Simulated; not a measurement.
# Cl6K2Zn, r2SCAN: a self-consistent calculation at fixed positions

Program: an electronic-structure code (development build), plane waves with its own PAW datasets. The cell is a known structure type with other elements put in, then strained and with its atoms displaced. It was generated, and needn't be a real material.

## Input

Lengths are in Å, energies in eV and positions fractional. Keys for the starting density, mixing and convergence are left out.

```yaml
crystal:
  lattice:
    - [-0.059791, 4.911695, 4.969102]
    - [4.876605, -0.037254, 4.946566]
    - [4.813598, 4.826151, 0.025753]
  atoms:
    - { symbol: Cl, position: [0.748573, 0.219725, 0.285835] }
    - { symbol: Cl, position: [0.251446, 0.773113, 0.207182] }
    - { symbol: Cl, position: [0.241284, 0.788926, 0.742967] }
    - { symbol: Cl, position: [0.78076, 0.246235, 0.735128] }
    - { symbol: Cl, position: [0.249913, 0.239903, 0.755157] }
    - { symbol: Cl, position: [0.738559, 0.762066, 0.256902] }
    - { symbol: K, position: [0.260875, 0.25684, 0.244855] }
    - { symbol: K, position: [0.733524, 0.758267, 0.759414] }
    - { symbol: Zn, position: [0.980869, 0.988491, 0.01367] }
kpoints:
  mp_grid: { grid: [3, 3, 3], shift: [0.0, 0.0, 0.0] }
magnetization:
  spin_polarized: false
scf:
  occupations: { method: tetrahedron }
  lower_state_search: "off"
hamiltonian:
  pseudopotentials: { kind: paw }
  xc: r2scan
basis:
  ecutwfc: 500
```

## Result

- Free energy: -12923.1925 eV per cell, -1435.9103 eV per atom (its zero depends on the PAW datasets)
- Valence electrons: 72
- k-points at the start of the run: 14
- Spin: not polarised

Electrons near each atom are the smooth valence density's integral over a sphere (radii in Å: Cl 1.28, K 1.40, Zn 1.40). The spheres may overlap, only waves up to 11 Å⁻¹ are summed, and the values aren't ionic charges.

| Atom | Electrons |
|---|---|
| Cl 1 | 6.12 |
| Cl 2 | 6.16 |
| Cl 3 | 6.15 |
| Cl 4 | 6.14 |
| Cl 5 | 6.09 |
| Cl 6 | 6.18 |
| K 7 | 7.79 |
| K 8 | 7.80 |
| Zn 9 | 11.41 |

Long-wave Fourier components of the smooth valence density, as its integral over the cell times exp(-iG·r), in electrons:

| h k l | d, Å | Re | Im |
|---|---|---|---|
| 1 0 0 | 5.725 | 10.1 | 1.14 |
| 0 1 0 | 5.691 | 14.8 | 0.63 |
| 1 1 1 | 5.632 | 13.2 | 1.06 |
| 0 0 1 | 5.593 | 10.5 | -0.58 |
| 1 1 0 | 4.945 | 6.75 | 0.33 |
| 1 0 1 | 4.886 | 7.30 | -1.21 |
| 0 1 1 | 4.874 | 7.28 | 2.79 |
| 1 -1 0 | 3.495 | 12.2 | 1.39 |
| 2 1 1 | 3.493 | 11.7 | 1.75 |
| 1 2 1 | 3.473 | 12.0 | 1.27 |
| 1 0 -1 | 3.470 | 11.3 | -1.75 |
| 0 1 -1 | 3.459 | 11.5 | 3.25 |
| 1 1 2 | 3.408 | 12.1 | -0.99 |
| 2 1 0 | 2.989 | 9.10 | 2.28 |

This state isn't known to be the ground state.
